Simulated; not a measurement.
# Zn3CdPb4Ba4, a composed functional: a self-consistent calculation at fixed positions

Program: an electronic-structure code (development build), plane waves with its own PAW datasets. The cell is a crystal's, with a point defect. It was generated, and needn't be a real material.

## Input

Lengths are in Å, energies in eV and positions fractional. Keys for the starting density, mixing and convergence are left out.

```yaml
crystal:
  lattice:
    - [7.332616, 4.233366, 8.3e-05]
    - [-2.444162, 4.233292, 2.5e-05]
    - [5.9e-05, 9.2e-05, 9.898227]
  atoms:
    - { symbol: Zn, position: [0.17114, 0.506202, 0.75232] }
    - { symbol: Cd, position: [0.666071, 0.993709, 0.750268] }
    - { symbol: Zn, position: [0.329163, 0.994405, 0.266212] }
    - { symbol: Zn, position: [0.829414, 0.522456, 0.253447] }
    - { symbol: Pb, position: [0.170165, 0.517288, 0.242802] }
    - { symbol: Pb, position: [0.66323, 0.989343, 0.245205] }
    - { symbol: Pb, position: [0.324979, 0.986666, 0.749277] }
    - { symbol: Pb, position: [0.839037, 0.521904, 0.762304] }
    - { symbol: Ba, position: [0.011335, 0.994917, 0.998126] }
    - { symbol: Ba, position: [0.513697, 0.502415, 0.00079] }
    - { symbol: Ba, position: [0.004246, 0.999416, 0.493583] }
    - { symbol: Ba, position: [0.501727, 0.504436, 0.488835] }
kpoints:
  mp_grid: { grid: [2, 4, 2], shift: [0.5, 0.0, 0.5] }
magnetization:
  spin_polarized: false
scf:
  occupations: { method: fermi_dirac }
  lower_state_search: "off"
hamiltonian:
  pseudopotentials: { kind: paw }
  xc:
    exchange: { pbe: { weight: 1.0, kappa: 1.18, mu: 0.1385 } }
    correlation: { pbe: { weight: 1.0, beta: 0.0321 } }
basis:
  ecutwfc: 420
```

## Result

- Free energy: -88858.7385 eV per cell, -7404.8949 eV per atom (its zero depends on the PAW datasets)
- Energy extrapolated to zero smearing: -88858.6838 eV per cell
- Valence electrons: 152
- k-points at the start of the run: 8
- Spin: not polarised

Electrons near each atom are the smooth valence density's integral over a sphere (radii in Å: Zn 1.40, Cd 1.40, Pb 1.40, Ba 1.40). The spheres may overlap, only waves up to 11 Å⁻¹ are summed, and the values aren't ionic charges.

| Atom | Electrons |
|---|---|
| Zn 1 | 11.14 |
| Cd 2 | 18.81 |
| Zn 3 | 11.14 |
| Zn 4 | 11.12 |
| Pb 5 | 12.14 |
| Pb 6 | 12.15 |
| Pb 7 | 12.15 |
| Pb 8 | 12.17 |
| Ba 9 | 7.34 |
| Ba 10 | 7.34 |
| Ba 11 | 7.33 |
| Ba 12 | 7.34 |

Long-wave Fourier components of the smooth valence density, as its integral over the cell times exp(-iG·r), in electrons:

| h k l | d, Å | Re | Im |
|---|---|---|---|
| 0 0 1 | 9.898 | 0.76 | 6.77 |
| 1 0 0 | 8.467 | -3.57 | 5.46 |
| 1 0 1 | 6.434 | -4.61 | -0.67 |
| 1 0 -1 | 6.434 | 6.77 | 3.80 |
| 0 0 2 | 4.949 | -65.9 | 4.36 |
| 0 1 0 | 4.888 | 6.85 | 7.69 |
| 0 1 1 | 4.383 | -1.67 | 6.85 |
| 0 1 -1 | 4.383 | -2.19 | -6.43 |
| 1 0 2 | 4.273 | 2.99 | -4.78 |
| 1 0 -2 | 4.273 | 3.13 | -4.70 |
| 2 0 0 | 4.234 | -22.7 | -8.10 |
| 1 -1 0 | 4.233 | -19.0 | 3.42 |
| 1 1 0 | 4.233 | -21.3 | 5.12 |
| 2 0 1 | 3.892 | 4.64 | -5.62 |

This state isn't known to be the ground state.
